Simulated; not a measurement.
# K2Cl6Al2, r2SCANh: a self-consistent calculation at fixed positions

Program: an electronic-structure code (development build), plane waves with its own PAW datasets. The cell is a known structure type with other elements put in, at an estimated volume. It was generated, and needn't be a real material.

## Input

Lengths are in Å, energies in eV and positions fractional. Keys for the starting density, mixing and convergence are left out.

```yaml
crystal:
  lattice:
    - [6.867543, 0.0, 0.0]
    - [-3.433772, 5.94747, 0.0]
    - [0.0, 0.0, 5.831734]
  atoms:
    - { symbol: K, position: [0.3333, 0.6667, 0.75] }
    - { symbol: K, position: [0.6666, 0.3333, 0.25] }
    - { symbol: Cl, position: [0.1566, 0.8434, 0.25] }
    - { symbol: Cl, position: [0.3132, 0.1566, 0.75] }
    - { symbol: Cl, position: [0.1566, 0.3132, 0.25] }
    - { symbol: Cl, position: [0.8434, 0.1566, 0.75] }
    - { symbol: Cl, position: [0.6868, 0.8434, 0.25] }
    - { symbol: Cl, position: [0.8434, 0.6868, 0.75] }
    - { symbol: Al, position: [0.0, 0.0, 0.0] }
    - { symbol: Al, position: [0.0, 0.0, 0.5] }
kpoints:
  mp_grid: { grid: [2, 2, 2], shift: [0, 0, 0] }
magnetization:
  spin_polarized: false
scf:
  occupations: { method: methfessel_paxton, width: 0.0206 }
hamiltonian:
  pseudopotentials: { kind: paw }
  xc: r2scanh
basis:
  ecutwfc: 500
```

## Result

The hybrid ran on the mesh above. Its free energy and density were then corrected to a 3×3×3 mesh, by adding the change that an r2SCAN run showed between the two meshes.

- Free energy: -10679.9907 eV per cell, -1067.9991 eV per atom (its zero depends on the PAW datasets)
- Valence electrons: 66
- k-points at the start of the run: 6
- Spin: not polarised

Electrons near each atom are the smooth valence density's integral over a sphere (radii in Å: K 1.40, Cl 1.28, Al 1.40). The spheres may overlap, only waves up to 11 Å⁻¹ are summed, and the values aren't ionic charges.

| Atom | Electrons |
|---|---|
| K 1 | 7.79 |
| K 2 | 7.79 |
| Cl 3 | 6.33 |
| Cl 4 | 6.33 |
| Cl 5 | 6.33 |
| Cl 6 | 6.33 |
| Cl 7 | 6.33 |
| Cl 8 | 6.33 |
| Al 9 | 2.48 |
| Al 10 | 2.48 |

Long-wave Fourier components of the smooth valence density, as its integral over the cell times exp(-iG·r), in electrons:

| h k l | d, Å | Re | Im |
|---|---|---|---|
| 0 1 0 | 5.947 | 4.89 | 0.00 |
| 1 0 0 | 5.947 | 4.89 | -0.01 |
| 1 -1 0 | 5.947 | 4.89 | -0.01 |
| 0 1 1 | 4.164 | -3.62 | 0.00 |
| 0 1 -1 | 4.164 | 3.62 | 0.00 |
| 1 0 1 | 4.164 | 3.62 | 0.00 |
| 1 0 -1 | 4.164 | -3.62 | 0.00 |
| 1 -1 1 | 4.164 | -3.62 | 0.00 |
| 1 -1 -1 | 4.164 | 3.62 | 0.00 |
| 1 1 0 | 3.434 | 4.68 | 0.01 |
| 1 -2 0 | 3.434 | 4.68 | 0.01 |
| 2 -1 0 | 3.434 | 4.68 | 0.01 |
| 0 2 0 | 2.974 | -14.3 | 0.00 |
| 2 0 0 | 2.974 | -14.3 | -0.01 |

This state isn't known to be the ground state.
